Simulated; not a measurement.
# Cu2O6C2H4, RPBE: a self-consistent calculation at fixed positions

Program: an electronic-structure code (development build), plane waves with its own PAW datasets. The cell is strained, with displaced atoms. It was generated, and needn't be a real material.

## Input

Lengths are in Å, energies in eV and positions fractional. Keys for the starting density, mixing and convergence are left out.

```yaml
crystal:
  lattice:
    - [3.176202, -0.03687, -0.016709]
    - [-0.067218, 6.06394, 0.056272]
    - [-1.481831, 0.083985, 7.008785]
  atoms:
    - { symbol: Cu, position: [0.49247, 0.513511, 0.495425] }
    - { symbol: Cu, position: [0.504723, 0.011101, 0.500091] }
    - { symbol: O, position: [0.085113, 0.779372, 0.441603] }
    - { symbol: O, position: [0.861843, 0.244127, 0.56484] }
    - { symbol: O, position: [0.481437, 0.438878, 0.229617] }
    - { symbol: O, position: [0.560733, 0.947277, 0.780887] }
    - { symbol: O, position: [0.553324, 0.599718, 0.767846] }
    - { symbol: O, position: [0.467197, 0.035253, 0.234104] }
    - { symbol: C, position: [0.452969, 0.252327, 0.157302] }
    - { symbol: C, position: [0.573768, 0.740232, 0.856028] }
    - { symbol: H, position: [0.423755, 0.244353, 0.004296] }
    - { symbol: H, position: [0.62936, 0.757379, 0.014479] }
    - { symbol: H, position: [0.036525, 0.76612, 0.302945] }
    - { symbol: H, position: [0.98423, 0.244415, 0.696916] }
kpoints:
  mp_grid: { grid: [6, 3, 3], shift: [0.0, 0.5, 0.0] }
magnetization:
  spin_polarized: false
scf:
  occupations: { method: fermi_dirac, width: 0.0111 }
  lower_state_search: "off"
hamiltonian:
  pseudopotentials: { kind: paw }
  xc: rpbe
basis:
  ecutwfc: 420
```

## Result

- Free energy: -17237.4812 eV per cell, -1231.2487 eV per atom (its zero depends on the PAW datasets)
- Energy extrapolated to zero smearing: -17237.4793 eV per cell
- Valence electrons: 86
- k-points at the start of the run: 28
- Spin: not polarised

Electrons near each atom are the smooth valence density's integral over a sphere (radii in Å: Cu 1.40, O 0.95, C 1.06, H 0.66). The spheres may overlap, only waves up to 11 Å⁻¹ are summed, and the values aren't ionic charges.

| Atom | Electrons |
|---|---|
| Cu 1 | 18.75 |
| Cu 2 | 19.42 |
| O 3 | 5.83 |
| O 4 | 5.91 |
| O 5 | 5.97 |
| O 6 | 5.84 |
| O 7 | 6.34 |
| O 8 | 5.76 |
| C 9 | 5.11 |
| C 10 | 6.25 |
| H 11 | 0.89 |
| H 12 | 0.85 |
| H 13 | 1.04 |
| H 14 | 1.12 |

Long-wave Fourier components of the smooth valence density, as its integral over the cell times exp(-iG·r), in electrons:

| h k l | d, Å | Re | Im |
|---|---|---|---|
| 0 0 1 | 7.000 | -37.9 | -0.60 |
| 0 1 0 | 6.062 | 2.31 | 1.94 |
| 0 1 1 | 4.625 | -8.00 | 0.77 |
| 0 1 -1 | 4.541 | 6.46 | -0.23 |
| 0 0 2 | 3.500 | 18.3 | 1.30 |
| 1 0 0 | 3.104 | -44.0 | 3.14 |
| 1 0 -1 | 3.090 | 25.0 | -0.82 |
| 0 1 2 | 3.056 | -12.8 | -0.08 |
| 0 2 0 | 3.031 | 25.8 | -3.63 |
| 0 1 -2 | 3.007 | 12.7 | -1.11 |
| 0 2 1 | 2.801 | -18.1 | 0.55 |
| 1 -1 0 | 2.783 | -1.21 | 1.04 |
| 1 -1 -1 | 2.783 | 18.9 | 0.24 |
| 0 2 -1 | 2.763 | -25.0 | 5.93 |

This state isn't known to be the ground state.
